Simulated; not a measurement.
# SBeF4, PBE: a self-consistent calculation at fixed positions

Program: an electronic-structure code (development build), plane waves with its own PAW datasets. The cell is a known structure type with other elements put in, then strained and with its atoms displaced. It was generated, and needn't be a real material.

## Input

Lengths are in Å, energies in eV and positions fractional. Keys for the starting density, mixing and convergence are left out.

```yaml
crystal:
  lattice:
    - [0.077925, 4.669163, -0.10479]
    - [4.745093, 0.077925, -0.114709]
    - [2.499648, 2.454061, -3.784991]
  atoms:
    - { symbol: S, position: [0.966736, 0.980468, 0.016368] }
    - { symbol: Be, position: [0.749891, 0.228562, 0.482033] }
    - { symbol: F, position: [0.360029, 0.001827, 0.74395] }
    - { symbol: F, position: [0.018384, 0.12599, 0.267468] }
    - { symbol: F, position: [0.867153, 0.229372, 0.706705] }
    - { symbol: F, position: [0.714022, 0.664894, 0.261641] }
kpoints:
  mp_grid: { grid: [5, 5, 5], shift: [0.0, 0.5, 0.0] }
magnetization:
  spin_polarized: false
scf:
  occupations: { method: fermi_dirac }
  lower_state_search: "off"
hamiltonian:
  pseudopotentials: { kind: paw }
  xc: pbe
basis:
  ecutwfc: 420
```

## Result

- Free energy: -4218.5034 eV per cell, -703.0839 eV per atom (its zero depends on the PAW datasets)
- Energy extrapolated to zero smearing: -4218.4360 eV per cell
- Valence electrons: 36
- k-points at the start of the run: 63
- Spin: not polarised

Electrons near each atom are the smooth valence density's integral over a sphere (radii in Å: S 1.32, Be 1.31, F 0.96). The spheres may overlap, only waves up to 11 Å⁻¹ are summed, and the values aren't ionic charges.

| Atom | Electrons |
|---|---|
| S 1 | 8.51 |
| Be 2 | 5.41 |
| F 3 | 6.91 |
| F 4 | 6.84 |
| F 5 | 6.88 |
| F 6 | 7.06 |

Long-wave Fourier components of the smooth valence density, as its integral over the cell times exp(-iG·r), in electrons:

| h k l | d, Å | Re | Im |
|---|---|---|---|
| 0 1 1 | 4.069 | 9.32 | 8.09 |
| 1 0 1 | 4.016 | 7.49 | -6.47 |
| 0 1 0 | 3.898 | 11.6 | -5.68 |
| 1 0 0 | 3.862 | 8.32 | 6.36 |
| 0 0 1 | 3.669 | -0.34 | -0.64 |
| 1 1 1 | 3.378 | 0.29 | 3.68 |
| 1 -1 0 | 3.273 | 4.56 | 2.16 |
| 1 1 2 | 2.570 | 2.03 | 11.8 |
| 1 -1 -1 | 2.445 | 0.19 | 13.4 |
| 1 -1 1 | 2.440 | 3.82 | -15.3 |
| 1 1 0 | 2.409 | 2.31 | -12.6 |
| 0 2 1 | 2.370 | -4.73 | 4.05 |
| 2 0 1 | 2.332 | -10.5 | -2.36 |
| 0 1 2 | 2.217 | -6.52 | 2.44 |

This state isn't known to be the ground state.
